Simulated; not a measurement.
# ErS2AgY3Tl3, LDA: a self-consistent calculation at fixed positions

Program: an electronic-structure code (development build), plane waves with its own PAW datasets. The cell is a stack of two films. It was generated, and needn't be a real material.

## Input

Lengths are in Å, energies in eV and positions fractional. Keys for the starting density, mixing and convergence are left out.

```yaml
crystal:
  lattice:
    - [3.777525, 0.066767, -0.028236]
    - [0.891003, -3.586846, -0.007074]
    - [-0.144366, -0.000284, 20.019628]
  atoms:
    - { symbol: Er, position: [0.618253, 0.399259, 0.238847] }
    - { symbol: S, position: [0.995096, 0.724823, 0.155959] }
    - { symbol: S, position: [0.225647, 0.125607, 0.300125] }
    - { symbol: Ag, position: [0.331627, 0.100019, 0.050523] }
    - { symbol: "Y", position: [0.861332, 0.587607, 0.430607] }
    - { symbol: "Y", position: [0.836411, 0.602924, 0.642407] }
    - { symbol: "Y", position: [0.815, 0.58922, 0.841766] }
    - { symbol: Tl, position: [0.446989, 0.96182, 0.548154] }
    - { symbol: Tl, position: [0.285486, 0.009739, 0.729604] }
    - { symbol: Tl, position: [0.373965, 0.017986, 0.930559] }
kpoints:
  mp_grid: { grid: [5, 5, 1], shift: [0.0, 0.5, 0.0] }
magnetization:
  spin_polarized: true
scf:
  occupations: { method: fermi_dirac }
hamiltonian:
  pseudopotentials: { kind: paw }
  xc: lda
basis:
  ecutwfc: 420
```

## Result

- Free energy: -65739.0467 eV per cell, -6573.9047 eV per atom (its zero depends on the PAW datasets)
- Energy extrapolated to zero smearing: -65738.7564 eV per cell
- Valence electrons: 125
- k-points at the start of the run: 13
- Spin: collinear
- Total spin moment of the cell: about 2.6 μB

Electrons near each atom are the smooth valence density's integral over a sphere (radii in Å: Er 1.40, S 1.32, Ag 1.40, Y 1.40, Tl 1.40). The spheres may overlap, only waves up to 11 Å⁻¹ are summed, and the values aren't ionic charges. The spin moments are the program's own, from other spheres that don't overlap.

| Atom | Electrons | Spin moment, μB |
|---|---|---|
| Er 1 | 20.13 | 2.51 |
| S 2 | 5.19 | 0.09 |
| S 3 | 5.43 | 0.03 |
| Ag 4 | 17.94 | 0.00 |
| Y 5 | 8.73 | -0.02 |
| Y 6 | 9.05 | 0.00 |
| Y 7 | 8.90 | 0.00 |
| Tl 8 | 11.50 | 0.00 |
| Tl 9 | 11.48 | 0.00 |
| Tl 10 | 11.52 | 0.00 |

Long-wave Fourier components of the smooth valence density, as its integral over the cell times exp(-iG·r), in electrons:

| h k l | d, Å | Re | Im |
|---|---|---|---|
| 0 0 1 | 20.018 | 7.99 | -3.28 |
| 0 0 2 | 10.009 | -6.44 | -9.34 |
| 0 0 3 | 6.673 | 2.00 | 13.2 |
| 0 0 4 | 5.005 | 17.4 | -0.72 |
| 0 0 5 | 4.004 | -1.25 | -22.8 |
| 1 0 0 | 3.682 | -20.7 | -5.52 |
| 1 0 -1 | 3.630 | -15.6 | -23.1 |
| 1 0 1 | 3.612 | 0.48 | -9.16 |
| 0 1 0 | 3.602 | 9.17 | -5.94 |
| 0 1 -1 | 3.545 | 28.1 | -27.2 |
| 0 1 1 | 3.545 | -3.14 | 3.36 |
| 1 0 -2 | 3.472 | 3.18 | -21.7 |
| 1 0 2 | 3.440 | -8.99 | -10.9 |
| 0 1 -2 | 3.390 | 25.0 | 11.8 |

This state isn't known to be the ground state. An open f shell has many self-consistent states, and a run often ends in a higher one.
